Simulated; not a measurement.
# HoC2TeZn, r2SCAN: a self-consistent calculation at fixed positions

Program: an electronic-structure code (development build), plane waves with its own PAW datasets. The cell is a stack of two films. It was generated, and needn't be a real material.

## Input

Lengths are in Å, energies in eV and positions fractional. Keys for the starting density, mixing and convergence are left out.

```yaml
crystal:
  lattice:
    - [4.337188, 0.054997, -0.010245]
    - [-1.939631, 3.525082, 0.006233]
    - [-0.017666, 0.003172, 7.206055]
  atoms:
    - { symbol: Ho, position: [0.767331, 0.900504, 0.309614] }
    - { symbol: C, position: [0.663496, 0.343608, 0.072719] }
    - { symbol: C, position: [0.336261, 0.174063, 0.15907] }
    - { symbol: Te, position: [0.288331, 0.338803, 0.872527] }
    - { symbol: Zn, position: [0.299549, 0.345031, 0.465254] }
kpoints:
  mp_grid: { grid: [5, 5, 3], shift: [0.0, 0.0, 0.0] }
magnetization:
  spin_polarized: false
scf:
  occupations: { method: fermi_dirac }
  lower_state_search: standard
hamiltonian:
  pseudopotentials: { kind: paw }
  xc: r2scan
basis:
  ecutwfc: 500
```

## Result

- Free energy: -22146.9091 eV per cell, -4429.3818 eV per atom (its zero depends on the PAW datasets)
- Energy extrapolated to zero smearing: -22146.7125 eV per cell
- Valence electrons: 57
- k-points at the start of the run: 38
- Spin: not polarised

Electrons near each atom are the smooth valence density's integral over a sphere (radii in Å: Ho 1.40, C 1.06, Te 1.40, Zn 1.40). The spheres may overlap, only waves up to 11 Å⁻¹ are summed, and the values aren't ionic charges.

| Atom | Electrons |
|---|---|
| Ho 1 | 19.06 |
| C 2 | 3.99 |
| C 3 | 4.07 |
| Te 4 | 14.09 |
| Zn 5 | 11.41 |

Long-wave Fourier components of the smooth valence density, as its integral over the cell times exp(-iG·r), in electrons:

| h k l | d, Å | Re | Im |
|---|---|---|---|
| 0 0 1 | 7.206 | -2.57 | -14.5 |
| 1 0 0 | 3.826 | -6.66 | -4.48 |
| 0 0 2 | 3.603 | -2.64 | 20.4 |
| 1 -1 0 | 3.573 | 29.2 | 12.3 |
| 0 1 0 | 3.549 | 1.07 | -12.4 |
| 1 0 -1 | 3.385 | -19.3 | -2.02 |
| 1 0 1 | 3.374 | 16.4 | -4.05 |
| 1 -1 -1 | 3.207 | -10.8 | -2.67 |
| 1 -1 1 | 3.195 | -0.02 | -11.8 |
| 0 1 1 | 3.185 | 5.65 | -18.3 |
| 0 1 -1 | 3.183 | -12.8 | 8.89 |
| 1 0 -2 | 2.628 | -5.85 | -13.2 |
| 1 0 2 | 2.618 | -0.55 | -14.0 |
| 1 -1 -2 | 2.543 | 11.9 | -20.9 |

This state isn't known to be the ground state.
